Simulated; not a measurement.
# W4BiP2, r2SCAN: a self-consistent calculation at fixed positions

Program: an electronic-structure code (development build), plane waves with its own PAW datasets. The cell is a known structure type with other elements put in, at an estimated volume. It was generated, and needn't be a real material.

## Input

Lengths are in Å, energies in eV and positions fractional. Keys for the starting density, mixing and convergence are left out.

```yaml
crystal:
  lattice:
    - [4.76274803, 0.0, 0.0]
    - [-2.38137401, 4.12466553, 0.0]
    - [0.0, -2.74977339, 8.06693355]
  atoms:
    - { symbol: W, position: [0.2075, 0.415, 0.6225] }
    - { symbol: W, position: [0.7925, 0.585, 0.3775] }
    - { symbol: Bi, position: [0.0, 0.0, 0.0] }
    - { symbol: P, position: [0.0933, 0.1866, 0.2799] }
    - { symbol: P, position: [0.9067, 0.8134, 0.7201] }
    - { symbol: W, position: [0.4019, 0.8038, 0.2057] }
    - { symbol: W, position: [0.5981, 0.1962, 0.7943] }
kpoints:
  mp_grid: { grid: [5, 5, 3], shift: [0.0, 0.0, 0.0] }
magnetization:
  spin_polarized: false
scf:
  occupations: { method: methfessel_paxton, width: 0.0157 }
  lower_state_search: "off"
hamiltonian:
  pseudopotentials: { kind: paw }
  xc: r2scan
basis:
  ecutwfc: 500
```

## Result

- Free energy: -55504.0158 eV per cell, -7929.1451 eV per atom (its zero depends on the PAW datasets)
- Energy extrapolated to zero smearing: -55504.0157 eV per cell
- Valence electrons: 81
- k-points at the start of the run: 24
- Spin: not polarised

Electrons near each atom are the smooth valence density's integral over a sphere (radii in Å: W 1.40, Bi 1.40, P 1.39). The spheres may overlap, only waves up to 11 Å⁻¹ are summed, and the values aren't ionic charges.

| Atom | Electrons |
|---|---|
| W 1 | 11.97 |
| W 2 | 11.97 |
| Bi 3 | 13.25 |
| P 4 | 4.83 |
| P 5 | 4.83 |
| W 6 | 12.01 |
| W 7 | 12.01 |

Long-wave Fourier components of the smooth valence density, as its integral over the cell times exp(-iG·r), in electrons:

| h k l | d, Å | Re | Im |
|---|---|---|---|
| 0 0 1 | 8.067 | 0.63 | 0.00 |
| 0 1 -1 | 4.066 | 4.31 | 0.00 |
| 1 0 0 | 4.066 | 4.31 | 0.00 |
| 1 -1 0 | 4.066 | 4.31 | 0.00 |
| 0 0 2 | 4.034 | -10.7 | 0.00 |
| 0 1 0 | 3.904 | 2.21 | 0.00 |
| 1 0 -1 | 3.904 | 2.21 | 0.00 |
| 1 -1 1 | 3.904 | 2.21 | 0.00 |
| 0 1 -2 | 3.408 | 1.01 | 0.00 |
| 1 -1 -1 | 3.408 | 1.01 | 0.00 |
| 1 0 1 | 3.408 | 1.01 | 0.00 |
| 0 1 1 | 3.139 | 34.5 | 0.00 |
| 1 -1 2 | 3.139 | 34.5 | 0.00 |
| 1 0 -2 | 3.139 | 34.5 | 0.00 |

This state isn't known to be the ground state.
